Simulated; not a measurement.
# Rh2Ge2Tb, PBE: a self-consistent calculation at fixed positions

Program: an electronic-structure code (development build), plane waves with its own PAW datasets. The cell is a crystal's, with a point defect. It was generated, and needn't be a real material.

## Input

Lengths are in Å, energies in eV and positions fractional. Keys for the starting density, mixing and convergence are left out.

```yaml
crystal:
  lattice:
    - [0.026686, 4.040984, 0.084864]
    - [4.091049, 0.026686, 0.002418]
    - [2.055849, 1.92791, -5.080091]
  atoms:
    - { symbol: Rh, position: [0.369656, 0.377614, 0.242797], spin: 3.0 }
    - { symbol: Ge, position: [0.621865, 0.607868, 0.771612] }
    - { symbol: Rh, position: [0.748681, 0.254901, 0.494584], spin: -3.0 }
    - { symbol: Ge, position: [0.250679, 0.753177, 0.498962] }
    - { symbol: Tb, position: [0.001076, 0.996467, 0.004131], spin: 3.17 }
kpoints:
  mp_grid: { grid: [5, 5, 4], shift: [0.0, 0.0, 0.5] }
magnetization:
  spin_polarized: true
scf:
  occupations: { method: fermi_dirac, width: 0.0101 }
  lower_state_search: "off"
hamiltonian:
  pseudopotentials: { kind: paw }
  xc: pbe
basis:
  ecutwfc: 420
```

## Result

- Free energy: -31341.4869 eV per cell, -6268.2974 eV per atom (its zero depends on the PAW datasets)
- Valence electrons: 81
- Spin: collinear
- Total spin moment of the cell: about 6.0 μB

Electrons near each atom are the smooth valence density's integral over a sphere (radii in Å: Rh 1.40, Ge 1.40, Tb 1.40). The spheres may overlap, only waves up to 11 Å⁻¹ are summed, and the values aren't ionic charges. The spin moments are the program's own, from other spheres that don't overlap.

| Atom | Electrons | Spin moment, μB |
|---|---|---|
| Rh 1 | 16.72 | 0.04 |
| Ge 2 | 13.43 | 0.00 |
| Rh 3 | 16.57 | 0.04 |
| Ge 4 | 13.33 | 0.00 |
| Tb 5 | 16.79 | 5.85 |

Long-wave Fourier components of the smooth valence density, as the integral over the cell of the density times exp(-iG·r), in electrons:

| h k l | d, Å | Re | Im |
|---|---|---|---|
| 0 0 1 | 5.120 | -8.59 | -3.40 |
| 1 0 0 | 3.811 | -3.16 | 0.00 |
| 0 1 0 | 3.800 | -4.26 | -3.43 |
| 0 1 1 | 3.798 | -3.81 | 2.92 |
| 1 0 1 | 3.704 | -4.18 | -0.74 |
| 1 1 1 | 2.893 | 11.1 | 0.51 |
| 1 -1 0 | 2.855 | 11.0 | -1.18 |
| 1 0 -1 | 2.662 | 22.3 | -0.02 |
| 0 1 -1 | 2.622 | 21.4 | 1.56 |
| 0 1 2 | 2.620 | 22.0 | -0.91 |
| 0 0 2 | 2.560 | 10.3 | 1.67 |
| 1 0 2 | 2.555 | 19.5 | -0.44 |
| 1 1 0 | 2.552 | 28.9 | 0.23 |
| 1 -1 -1 | 2.525 | 28.1 | 0.50 |

This state isn't known to be the ground state. An open f shell has many self-consistent states, and a run often ends in a higher one.
